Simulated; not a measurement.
# MnAgF3, PBE +U: a self-consistent calculation at fixed positions

Program: an electronic-structure code (development build), plane waves with its own PAW datasets. The cell is a known structure type with other elements put in, then strained and with its atoms displaced. It was generated, and needn't be a real material.

## Input

Lengths are in Å, energies in eV and positions fractional. Keys for the starting density, mixing and convergence are left out.

```yaml
crystal:
  lattice:
    - [3.895804, 0.008591, 0.042259]
    - [0.008591, 3.862712, -0.005074]
    - [0.042259, -0.005074, 3.907857]
  atoms:
    - { symbol: Mn, position: [0.503168, 0.505526, 0.487196] }
    - { symbol: Ag, position: [0.00378, 0.001742, 0.010512] }
    - { symbol: F, position: [0.493388, 0.478617, 0.997819] }
    - { symbol: F, position: [0.996127, 0.48509, 0.498938] }
    - { symbol: F, position: [0.49326, 0.009421, 0.512201] }
kpoints:
  mp_grid: { grid: [5, 5, 5], shift: [0.0, 0.5, 0.5] }
magnetization:
  spin_polarized: true
scf:
  occupations: { method: gaussian, width: 0.022 }
hamiltonian:
  pseudopotentials: { kind: paw }
  xc: pbe
  hubbard:
    projectors: all-electron-ortho-atomic
    sites: [{ species: Mn, l: d, u_eff: 4.38 }]
basis:
  ecutwfc: 420
```

## Result

- Free energy: -13913.0475 eV per cell, -2782.6095 eV per atom (its zero depends on the PAW datasets)
- Energy extrapolated to zero smearing: -13913.0472 eV per cell
- Valence electrons: 55
- k-points at the start of the run: 63
- Spin: collinear
- Total spin moment of the cell: about 4.9 μB

Electrons near each atom are the smooth valence density's integral over a sphere (radii in Å: Mn 1.40, Ag 1.40, F 0.96). The spheres may overlap, only waves up to 11 Å⁻¹ are summed, and the values aren't ionic charges. The spin moments are the program's own, from other spheres that don't overlap.

| Atom | Electrons | Spin moment, μB |
|---|---|---|
| Mn 1 | 15.16 | 3.94 |
| Ag 2 | 17.76 | 0.02 |
| F 3 | 6.78 | 0.07 |
| F 4 | 6.78 | 0.07 |
| F 5 | 6.78 | 0.06 |

Eigenvalues of the Hubbard occupation matrices (spin up; spin down):

- Mn 1 3d: 0.94 0.98 1.00 1.00 1.00; 0.04 0.04 0.04 0.09 0.10

Long-wave Fourier components of the smooth valence density, as its integral over the cell times exp(-iG·r), in electrons:

| h k l | d, Å | Re | Im |
|---|---|---|---|
| 0 0 1 | 3.907 | -3.06 | -1.40 |
| 1 0 0 | 3.895 | -3.08 | -0.48 |
| 0 1 0 | 3.863 | -3.01 | -1.50 |
| 1 0 1 | 2.789 | 16.6 | -1.11 |
| 0 1 -1 | 2.751 | 16.4 | -0.74 |
| 1 1 0 | 2.749 | 16.4 | -0.56 |
| 0 1 1 | 2.743 | 16.5 | -0.01 |
| 1 -1 0 | 2.737 | 16.4 | -0.66 |
| 1 0 -1 | 2.729 | 16.3 | -0.10 |
| 1 1 1 | 2.263 | 14.7 | -0.22 |
| 1 -1 1 | 2.260 | 14.9 | -2.12 |
| 1 1 -1 | 2.234 | 14.7 | 2.93 |
| 1 -1 -1 | 2.224 | 14.5 | 1.05 |
| 0 0 2 | 1.954 | 27.2 | -0.32 |

This state isn't known to be the ground state.
